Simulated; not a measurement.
# YbGa2Pd2, r2SCAN: a self-consistent calculation at fixed positions

Program: an electronic-structure code (development build), plane waves with its own PAW datasets. The cell is a known structure type with other elements put in, then strained and with its atoms displaced. It was generated, and needn't be a real material.

## Input

Lengths are in Å, energies in eV and positions fractional. Keys for the starting density, mixing and convergence are left out.

```yaml
crystal:
  lattice:
    - [0.01356, 4.233262, -0.00589]
    - [4.271025, 0.01356, -0.055702]
    - [2.20731, 2.130287, -4.96924]
  atoms:
    - { symbol: Yb, position: [0.008512, 0.982092, 0.002145] }
    - { symbol: Ga, position: [0.386448, 0.386117, 0.232762] }
    - { symbol: Ga, position: [0.60606, 0.612342, 0.760307] }
    - { symbol: Pd, position: [0.740437, 0.255293, 0.50869] }
    - { symbol: Pd, position: [0.261465, 0.767946, 0.483805] }
kpoints:
  mp_grid: { grid: [5, 5, 4], shift: [0.0, 0.0, 0.0] }
magnetization:
  spin_polarized: false
scf:
  occupations: { method: fermi_dirac }
  lower_state_search: standard
hamiltonian:
  pseudopotentials: { kind: paw }
  xc: r2scan
basis:
  ecutwfc: 500
```

## Result

- Free energy: -35361.6772 eV per cell, -7072.3354 eV per atom (its zero depends on the PAW datasets)
- Energy extrapolated to zero smearing: -35361.5964 eV per cell
- Valence electrons: 86
- k-points at the start of the run: 51
- Spin: not polarised

Electrons near each atom are the smooth valence density's integral over a sphere (radii in Å: Yb 1.40, Ga 1.40, Pd 1.40). The spheres may overlap, only waves up to 11 Å⁻¹ are summed, and the values aren't ionic charges.

| Atom | Electrons |
|---|---|
| Yb 1 | 21.96 |
| Ga 2 | 12.47 |
| Ga 3 | 12.46 |
| Pd 4 | 17.51 |
| Pd 5 | 17.52 |

Long-wave Fourier components of the smooth valence density, as its integral over the cell times exp(-iG·r), in electrons:

| h k l | d, Å | Re | Im |
|---|---|---|---|
| 0 0 1 | 4.937 | -8.06 | -0.95 |
| 0 1 1 | 3.957 | 4.97 | 1.42 |
| 1 0 1 | 3.894 | 3.87 | -1.92 |
| 1 0 0 | 3.887 | 0.92 | -1.37 |
| 0 1 0 | 3.882 | 4.05 | 1.95 |
| 1 1 1 | 3.016 | 11.2 | 2.97 |
| 1 -1 0 | 2.997 | 11.1 | -3.94 |
| 0 1 2 | 2.640 | 23.3 | 1.88 |
| 1 0 2 | 2.602 | 27.6 | -0.41 |
| 1 1 2 | 2.597 | 35.5 | -0.18 |
| 1 0 -1 | 2.595 | 27.3 | -0.67 |
| 1 -1 -1 | 2.581 | 36.7 | -1.38 |
| 0 1 -1 | 2.574 | 22.0 | 1.95 |
| 1 1 0 | 2.551 | 37.5 | -0.64 |

This state isn't known to be the ground state.
